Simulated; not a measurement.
# Ag2As2Mg2, HSE06: a self-consistent calculation at fixed positions

Program: an electronic-structure code (development build), plane waves with its own PAW datasets. The cell is a known structure type with other elements put in, at an estimated volume. It was generated, and needn't be a real material.

## Input

Lengths are in Å, energies in eV and positions fractional. Keys for the starting density, mixing and convergence are left out.

```yaml
crystal:
  lattice:
    - [4.148519, 0.0, 0.0]
    - [0.0, 4.148519, 0.0]
    - [0.0, 0.0, 6.533316]
  atoms:
    - { symbol: Ag, position: [0.0, 0.0, 0.0] }
    - { symbol: Ag, position: [0.5, 0.5, 0.0] }
    - { symbol: As, position: [0.5, 0.0, 0.665] }
    - { symbol: As, position: [0.0, 0.5, 0.335] }
    - { symbol: Mg, position: [0.5, 0.0, 0.25] }
    - { symbol: Mg, position: [0.0, 0.5, 0.75] }
kpoints:
  mp_grid: { grid: [3, 3, 2], shift: [0, 0, 0] }
magnetization:
  spin_polarized: false
scf:
  occupations: { method: fermi_dirac }
hamiltonian:
  pseudopotentials: { kind: paw }
  xc: hse06
basis:
  ecutwfc: 420
```

## Result

The hybrid ran on the mesh above. Its free energy and density were then corrected to a 4×4×3 mesh, by adding the change that a PBE run showed between the two meshes.

- Free energy: -28750.5172 eV per cell, -4791.7529 eV per atom (its zero depends on the PAW datasets)
- Valence electrons: 88
- k-points at the start of the run: 6
- Spin: not polarised

Electrons near each atom are the smooth valence density's integral over a sphere (radii in Å: Ag 1.40, As 1.40, Mg 1.40). The spheres may overlap, only waves up to 11 Å⁻¹ are summed, and the values aren't ionic charges.

| Atom | Electrons |
|---|---|
| Ag 1 | 18.22 |
| Ag 2 | 18.22 |
| As 3 | 13.92 |
| As 4 | 13.92 |
| Mg 5 | 9.07 |
| Mg 6 | 9.07 |

Long-wave Fourier components of the smooth valence density, as the integral over the cell of the density times exp(-iG·r), in electrons:

| h k l | d, Å | Re | Im |
|---|---|---|---|
| 0 0 1 | 6.533 | 20.6 | 0.00 |
| 0 1 1 | 3.502 | 0.00 | 3.97 |
| 0 1 -1 | 3.502 | 0.00 | -3.97 |
| 1 0 1 | 3.502 | 0.00 | -3.97 |
| 1 0 -1 | 3.502 | 0.00 | 3.97 |
| 0 0 2 | 3.267 | 1.78 | 0.00 |
| 1 1 0 | 2.933 | -8.78 | 0.00 |
| 1 -1 0 | 2.933 | -8.78 | 0.00 |
| 1 1 1 | 2.676 | 32.4 | 0.00 |
| 1 1 -1 | 2.676 | 32.4 | 0.00 |
| 1 -1 1 | 2.676 | 32.4 | 0.00 |
| 1 -1 -1 | 2.676 | 32.4 | 0.00 |
| 0 1 2 | 2.567 | 0.00 | -15.8 |
| 0 1 -2 | 2.567 | 0.00 | 15.8 |

This state isn't known to be the ground state.
